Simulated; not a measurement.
# Se8In6, r2SCAN: a self-consistent calculation at fixed positions

Program: an electronic-structure code (development build), plane waves with its own PAW datasets. The cell is a known structure type with other elements put in, then strained and with its atoms displaced. It was generated, and needn't be a real material.

## Input

Lengths are in Å, energies in eV and positions fractional. Keys for the starting density, mixing and convergence are left out.

```yaml
crystal:
  lattice:
    - [-4.357588, 4.505966, 4.444511]
    - [4.582288, -4.385609, 4.548854]
    - [4.245036, 4.273057, -4.324154]
  atoms:
    - { symbol: Se, position: [0.164028, 0.166633, 0.158114] }
    - { symbol: Se, position: [0.833223, 0.501064, 0.99929] }
    - { symbol: Se, position: [0.495311, 0.999559, 0.333643] }
    - { symbol: Se, position: [0.997307, 0.83113, 0.500649] }
    - { symbol: Se, position: [0.332638, 0.499308, 0.996701] }
    - { symbol: Se, position: [0.670289, 0.665991, 0.662582] }
    - { symbol: Se, position: [0.990159, 0.328341, 0.498631] }
    - { symbol: Se, position: [0.497699, 0.003293, 0.830719] }
    - { symbol: In, position: [0.243248, 0.6158, 0.376399] }
    - { symbol: In, position: [0.375763, 0.254106, 0.623766] }
    - { symbol: In, position: [0.745674, 0.879932, 0.13042] }
    - { symbol: In, position: [0.126846, 0.753099, 0.880469] }
    - { symbol: In, position: [0.629957, 0.378143, 0.256144] }
    - { symbol: In, position: [0.877415, 0.128696, 0.75426] }
kpoints:
  mp_grid: { grid: [3, 3, 3], shift: [0.0, 0.0, 0.0] }
magnetization:
  spin_polarized: false
scf:
  occupations: { method: fermi_dirac, width: 0.017 }
  lower_state_search: "off"
hamiltonian:
  pseudopotentials: { kind: paw }
  xc: r2scan
basis:
  ecutwfc: 500
```

## Result

- Free energy: -77499.3408 eV per cell, -5535.6672 eV per atom (its zero depends on the PAW datasets)
- Energy extrapolated to zero smearing: -77499.3347 eV per cell
- Valence electrons: 206
- k-points at the start of the run: 14
- Spin: not polarised

Electrons near each atom are the smooth valence density's integral over a sphere (radii in Å: Se 1.40, In 1.40). The spheres may overlap, only waves up to 11 Å⁻¹ are summed, and the values aren't ionic charges.

| Atom | Electrons |
|---|---|
| Se 1 | 14.91 |
| Se 2 | 14.90 |
| Se 3 | 14.92 |
| Se 4 | 14.90 |
| Se 5 | 14.91 |
| Se 6 | 14.90 |
| Se 7 | 14.92 |
| Se 8 | 14.91 |
| In 9 | 11.18 |
| In 10 | 11.18 |
| In 11 | 11.18 |
| In 12 | 11.18 |
| In 13 | 11.18 |
| In 14 | 11.19 |

Long-wave Fourier components of the smooth valence density, as its integral over the cell times exp(-iG·r), in electrons:

| h k l | d, Å | Re | Im |
|---|---|---|---|
| 0 1 0 | 6.459 | -0.43 | -1.13 |
| 1 0 0 | 6.367 | 0.91 | 0.84 |
| 1 -1 0 | 6.304 | -0.60 | -0.64 |
| 0 1 -1 | 6.190 | 0.41 | -0.43 |
| 0 0 1 | 6.138 | -0.14 | 0.11 |
| 1 0 -1 | 6.138 | -0.08 | -2.04 |
| 1 1 -1 | 4.491 | 0.22 | -0.98 |
| 1 -1 -1 | 4.408 | -0.58 | 0.14 |
| 1 -1 1 | 4.387 | 0.94 | 1.31 |
| 1 1 0 | 3.724 | -19.0 | 2.77 |
| 0 2 -1 | 3.686 | 18.8 | 3.77 |
| 1 -2 0 | 3.686 | -20.8 | 3.08 |
| 0 1 1 | 3.653 | -17.4 | 2.90 |
| 2 -1 0 | 3.635 | 19.0 | 4.04 |

This state isn't known to be the ground state.
